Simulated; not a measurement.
# F6FeSn, PBE: a self-consistent calculation at fixed positions

Program: an electronic-structure code (development build), plane waves with its own PAW datasets. The cell is disordered. It was generated, and needn't be a real material.

## Input

Lengths are in Å, energies in eV and positions fractional. Keys for the starting density, mixing and convergence are left out.

```yaml
crystal:
  lattice:
    - [4.947606, -0.10419, 0.160742]
    - [-0.26647, 5.10633, 0.589166]
    - [0.198082, 0.01292, 4.789771]
  atoms:
    - { symbol: F, position: [0.034242, 0.882521, 0.980131] }
    - { symbol: F, position: [0.257398, 0.008045, 0.600803] }
    - { symbol: F, position: [0.445137, 0.37331, 0.448679] }
    - { symbol: F, position: [0.297206, 0.593233, 0.752382] }
    - { symbol: F, position: [0.091239, 0.27277, 0.197242] }
    - { symbol: F, position: [0.265641, 0.702384, 0.296731] }
    - { symbol: Fe, position: [0.771984, 0.797392, 0.494704] }
    - { symbol: Sn, position: [0.61171, 0.204553, 0.956616] }
kpoints:
  mp_grid: { grid: [4, 4, 4], shift: [0.5, 0.0, 0.0] }
magnetization:
  spin_polarized: false
scf:
  occupations: { method: fermi_dirac }
  lower_state_search: "off"
hamiltonian:
  pseudopotentials: { kind: paw }
  xc: pbe
basis:
  ecutwfc: 420
```

## Result

- Free energy: -15338.4472 eV per cell, -1917.3059 eV per atom (its zero depends on the PAW datasets)
- Energy extrapolated to zero smearing: -15338.0958 eV per cell
- Valence electrons: 72
- k-points at the start of the run: 32
- Spin: not polarised

Electrons near each atom are the smooth valence density's integral over a sphere (radii in Å: F 0.96, Fe 1.40, Sn 1.40). The spheres may overlap, only waves up to 11 Å⁻¹ are summed, and the values aren't ionic charges.

| Atom | Electrons |
|---|---|
| F 1 | 6.49 |
| F 2 | 6.48 |
| F 3 | 6.50 |
| F 4 | 6.48 |
| F 5 | 6.52 |
| F 6 | 6.45 |
| Fe 7 | 14.51 |
| Sn 8 | 11.68 |

Long-wave Fourier components of the smooth valence density, as its integral over the cell times exp(-iG·r), in electrons:

| h k l | d, Å | Re | Im |
|---|---|---|---|
| 0 1 0 | 5.097 | 5.60 | 5.31 |
| 1 0 0 | 4.923 | -3.41 | -5.59 |
| 0 0 1 | 4.746 | -7.69 | -0.86 |
| 0 1 1 | 3.703 | 0.20 | -12.2 |
| 1 -1 0 | 3.688 | 8.59 | -2.94 |
| 1 0 1 | 3.567 | 3.43 | -6.11 |
| 1 1 0 | 3.410 | 5.79 | 16.0 |
| 1 0 -1 | 3.284 | 5.64 | 4.67 |
| 0 1 -1 | 3.282 | 4.66 | -18.0 |
| 1 1 1 | 2.970 | 9.86 | 6.34 |
| 1 -1 -1 | 2.949 | -22.4 | -0.45 |
| 1 -1 1 | 2.877 | -10.9 | -4.67 |
| 1 1 -1 | 2.605 | 15.9 | -0.29 |
| 0 2 0 | 2.549 | -16.0 | 5.38 |

This state isn't known to be the ground state.
